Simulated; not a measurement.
# O6Pr2Cs4, PBE: a self-consistent calculation at fixed positions

Program: an electronic-structure code (development build), plane waves with its own PAW datasets. The cell matches entry 1527193 of the Crystallography Open Database, at 1.022 times its volume per atom.

## Input

Lengths are in Å, energies in eV and positions fractional. Keys for the starting density, mixing and convergence are left out.

```yaml
crystal:
  lattice:
    - [5.775862, 3.88851, 0.0]
    - [5.775862, -3.88851, 0.0]
    - [0.0, 0.0, -6.472793]
  atoms:
    - { symbol: O, position: [0.1195, 0.1195, 0.0] }
    - { symbol: O, position: [0.8805, 0.8805, 0.5] }
    - { symbol: O, position: [0.8805, 0.8805, 0.0] }
    - { symbol: O, position: [0.1195, 0.1195, 0.5] }
    - { symbol: Pr, position: [0.0889, 0.9111, 0.75] }
    - { symbol: Pr, position: [0.9111, 0.0889, 0.25] }
    - { symbol: Cs, position: [0.4773, 0.1915, 0.75] }
    - { symbol: Cs, position: [0.5227, 0.8085, 0.25] }
    - { symbol: Cs, position: [0.8085, 0.5227, 0.75] }
    - { symbol: Cs, position: [0.1915, 0.4773, 0.25] }
    - { symbol: O, position: [0.35, 0.65, 0.818] }
    - { symbol: O, position: [0.65, 0.35, 0.318] }
kpoints:
  mp_grid: { grid: [3, 3, 3], shift: [0.5, 0.5, 0.5] }
magnetization:
  spin_polarized: false
scf:
  occupations: { method: fermi_dirac }
  lower_state_search: "off"
hamiltonian:
  pseudopotentials: { kind: paw }
  xc: pbe
basis:
  ecutwfc: 420
```

## Result

- Free energy: -39968.2403 eV per cell, -3330.6867 eV per atom (its zero depends on the PAW datasets)
- Energy extrapolated to zero smearing: -39967.9395 eV per cell
- Valence electrons: 98
- k-points at the start of the run: 8
- Spin: not polarised

Electrons near each atom are the smooth valence density's integral over a sphere (radii in Å: O 0.95, Pr 1.40, Cs 1.40). The spheres may overlap, only waves up to 11 Å⁻¹ are summed, and the values aren't ionic charges.

| Atom | Electrons |
|---|---|
| O 1 | 5.62 |
| O 2 | 5.62 |
| O 3 | 5.62 |
| O 4 | 5.62 |
| Pr 5 | 10.80 |
| Pr 6 | 10.80 |
| Cs 7 | 6.70 |
| Cs 8 | 6.70 |
| Cs 9 | 6.70 |
| Cs 10 | 6.70 |
| O 11 | 5.58 |
| O 12 | 5.58 |

Long-wave Fourier components of the smooth valence density, as the integral over the cell of the density times exp(-iG·r), in electrons:

| h k l | d, Å | Re | Im |
|---|---|---|---|
| 1 0 0 | 6.451 | 19.2 | 0.00 |
| 0 1 0 | 6.451 | 19.2 | 0.00 |
| 1 1 0 | 5.776 | 20.5 | 0.00 |
| 0 1 1 | 4.569 | -8.81 | 3.79 |
| 0 1 -1 | 4.569 | 8.81 | 3.79 |
| 1 0 1 | 4.569 | 8.81 | -3.79 |
| 1 0 -1 | 4.569 | -8.81 | -3.79 |
| 1 -1 0 | 3.889 | 20.5 | 0.00 |
| 2 1 0 | 3.451 | 2.36 | 0.00 |
| 1 2 0 | 3.451 | 2.36 | 0.00 |
| 1 -1 1 | 3.333 | 17.2 | 3.89 |
| 1 -1 -1 | 3.333 | -17.2 | 3.89 |
| 0 0 2 | 3.236 | -13.3 | 7.28 |
| 2 0 0 | 3.226 | 5.27 | 0.00 |

This state isn't known to be the ground state. Spin polarisation was switched off, and a magnetic state may lie much lower.
